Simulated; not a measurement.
# Ag2Sc2O4, a composed functional: a self-consistent calculation at fixed positions

Program: an electronic-structure code (development build), plane waves with its own PAW datasets. The cell matches entry 1509495 of the Crystallography Open Database, at 1.019 times its volume per atom.

## Input

Lengths are in Å, energies in eV and positions fractional. Keys for the starting density, mixing and convergence are left out.

```yaml
crystal:
  lattice:
    - [3.25126323, 0.0, 0.0]
    - [-1.62563161, 2.81567487, 0.0]
    - [0.0, 0.0, 12.45626512]
  atoms:
    - { symbol: Ag, position: [0.3333, 0.6667, 0.25] }
    - { symbol: Ag, position: [0.6666, 0.3333, 0.75] }
    - { symbol: Sc, position: [0.0, 0.0, 0.0] }
    - { symbol: Sc, position: [0.0, 0.0, 0.5] }
    - { symbol: O, position: [0.3333, 0.6667, 0.0818] }
    - { symbol: O, position: [0.6666, 0.3333, 0.5818] }
    - { symbol: O, position: [0.3333, 0.6667, 0.4182] }
    - { symbol: O, position: [0.6667, 0.3334, 0.9182] }
kpoints:
  mp_grid: { grid: [6, 6, 2], shift: [0.0, 0.0, 0.0] }
magnetization:
  spin_polarized: false
scf:
  occupations: { method: fermi_dirac, width: 0.0115 }
  lower_state_search: "off"
hamiltonian:
  pseudopotentials: { kind: paw }
  xc: { exchange: { slater: 0.5, b88: 0.5 }, correlation: lyp }
basis:
  ecutwfc: 420
```

## Result

- Free energy: -21461.1233 eV per cell, -2682.6404 eV per atom (its zero depends on the PAW datasets)
- Energy extrapolated to zero smearing: -21461.1233 eV per cell
- Valence electrons: 84
- k-points at the start of the run: 40
- Spin: not polarised

Electrons near each atom are the smooth valence density's integral over a sphere (radii in Å: Ag 1.40, Sc 1.40, O 0.95). The spheres may overlap, only waves up to 11 Å⁻¹ are summed, and the values aren't ionic charges.

| Atom | Electrons |
|---|---|
| Ag 1 | 18.05 |
| Ag 2 | 18.05 |
| Sc 3 | 9.97 |
| Sc 4 | 9.97 |
| O 5 | 5.69 |
| O 6 | 5.69 |
| O 7 | 5.69 |
| O 8 | 5.69 |

Long-wave Fourier components of the smooth valence density, as the integral over the cell of the density times exp(-iG·r), in electrons:

| h k l | d, Å | Re | Im |
|---|---|---|---|
| 0 0 2 | 6.228 | -3.78 | 0.00 |
| 0 0 4 | 3.114 | 30.4 | 0.00 |
| 1 0 0 | 2.816 | -8.74 | -0.01 |
| 1 -1 0 | 2.816 | -8.75 | -0.01 |
| 0 1 0 | 2.816 | -8.74 | 0.00 |
| 1 0 1 | 2.746 | -27.5 | -0.01 |
| 1 0 -1 | 2.746 | 27.5 | 0.01 |
| 1 -1 1 | 2.746 | 27.5 | 0.01 |
| 1 -1 -1 | 2.746 | -27.5 | -0.01 |
| 0 1 1 | 2.746 | 27.5 | 0.00 |
| 0 1 -1 | 2.746 | -27.5 | 0.00 |
| 1 0 2 | 2.566 | 17.8 | 0.00 |
| 1 0 -2 | 2.566 | 17.8 | 0.00 |
| 1 -1 2 | 2.566 | 17.8 | 0.00 |

This state isn't known to be the ground state.
